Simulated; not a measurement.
# Bi2V2O8, r2SCAN +U: a self-consistent calculation at fixed positions

Program: an electronic-structure code (development build), plane waves with its own PAW datasets. The cell matches entry 9013436 of the Crystallography Open Database, at 0.995 times its volume per atom.

## Input

Lengths are in Å, energies in eV and positions fractional. Keys for the starting density, mixing and convergence are left out.

```yaml
crystal:
  lattice:
    - [-2.61995433, 2.53736645, 5.84238897]
    - [2.61995433, -2.53736645, 5.84238897]
    - [2.58505861, 2.53736645, -5.84238897]
  atoms:
    - { symbol: Bi, position: [0.8863, 0.6363, 0.25] }
    - { symbol: Bi, position: [0.1137, 0.3637, 0.75] }
    - { symbol: V, position: [0.389, 0.139, 0.25] }
    - { symbol: V, position: [0.611, 0.861, 0.75] }
    - { symbol: O, position: [0.7201, 0.3617, 0.6612] }
    - { symbol: O, position: [0.2005, 0.0589, 0.8388] }
    - { symbol: O, position: [0.2799, 0.6383, 0.3388] }
    - { symbol: O, position: [0.7995, 0.9411, 0.1612] }
    - { symbol: O, position: [0.8287, 0.7108, 0.6433] }
    - { symbol: O, position: [0.5675, 0.1854, 0.8567] }
    - { symbol: O, position: [0.1713, 0.2892, 0.3567] }
    - { symbol: O, position: [0.4325, 0.8146, 0.1433] }
kpoints:
  mp_grid: { grid: [4, 4, 5], shift: [0.5, 0.0, 0.0] }
magnetization:
  spin_polarized: false
scf:
  occupations: { method: fermi_dirac }
  lower_state_search: "off"
hamiltonian:
  pseudopotentials: { kind: paw }
  xc: r2scan
  hubbard: { projectors: atomic, sites: [{ species: V, l: d, u_eff: 3.34 }] }
basis:
  ecutwfc: 500
```

## Result

- Free energy: -35200.8604 eV per cell, -2933.4050 eV per atom (its zero depends on the PAW datasets)
- Energy extrapolated to zero smearing: -35200.8604 eV per cell
- Valence electrons: 104
- k-points at the start of the run: 40
- Spin: not polarised

Electrons near each atom are the smooth valence density's integral over a sphere (radii in Å: Bi 1.40, V 1.40, O 0.95). The spheres may overlap, only waves up to 11 Å⁻¹ are summed, and the values aren't ionic charges.

| Atom | Electrons |
|---|---|
| Bi 1 | 12.52 |
| Bi 2 | 12.52 |
| V 3 | 14.36 |
| V 4 | 14.36 |
| O 5 | 5.79 |
| O 6 | 5.79 |
| O 7 | 5.79 |
| O 8 | 5.79 |
| O 9 | 5.68 |
| O 10 | 5.68 |
| O 11 | 5.68 |
| O 12 | 5.68 |

Eigenvalues of the Hubbard occupation matrices (for one spin):

- V 3 3d: 0.39 0.42 0.47 0.51 0.51
- V 4 3d: 0.39 0.42 0.47 0.51 0.51

Long-wave Fourier components of the smooth valence density, as its integral over the cell times exp(-iG·r), in electrons:

| h k l | d, Å | Re | Im |
|---|---|---|---|
| 1 1 -1 | 5.842 | -9.02 | 0.00 |
| 0 1 0 | 4.755 | 3.67 | 0.00 |
| 1 0 -1 | 4.755 | 3.67 | 0.00 |
| 0 1 -1 | 4.655 | 2.74 | 0.00 |
| 1 0 0 | 4.655 | -2.74 | 0.00 |
| 1 2 -1 | 3.119 | -7.29 | 0.00 |
| 2 1 -2 | 3.119 | -7.29 | 0.00 |
| 2 0 -1 | 3.093 | -31.5 | 0.00 |
| 0 2 -1 | 3.093 | 31.5 | 0.00 |
| 1 2 -2 | 3.090 | 10.7 | 0.00 |
| 2 1 -1 | 3.090 | -10.7 | 0.00 |
| 1 1 0 | 3.078 | -33.4 | 0.00 |
| 1 1 -2 | 3.078 | 33.4 | 0.00 |
| 2 2 -2 | 2.921 | -15.4 | 0.00 |

This state isn't known to be the ground state.
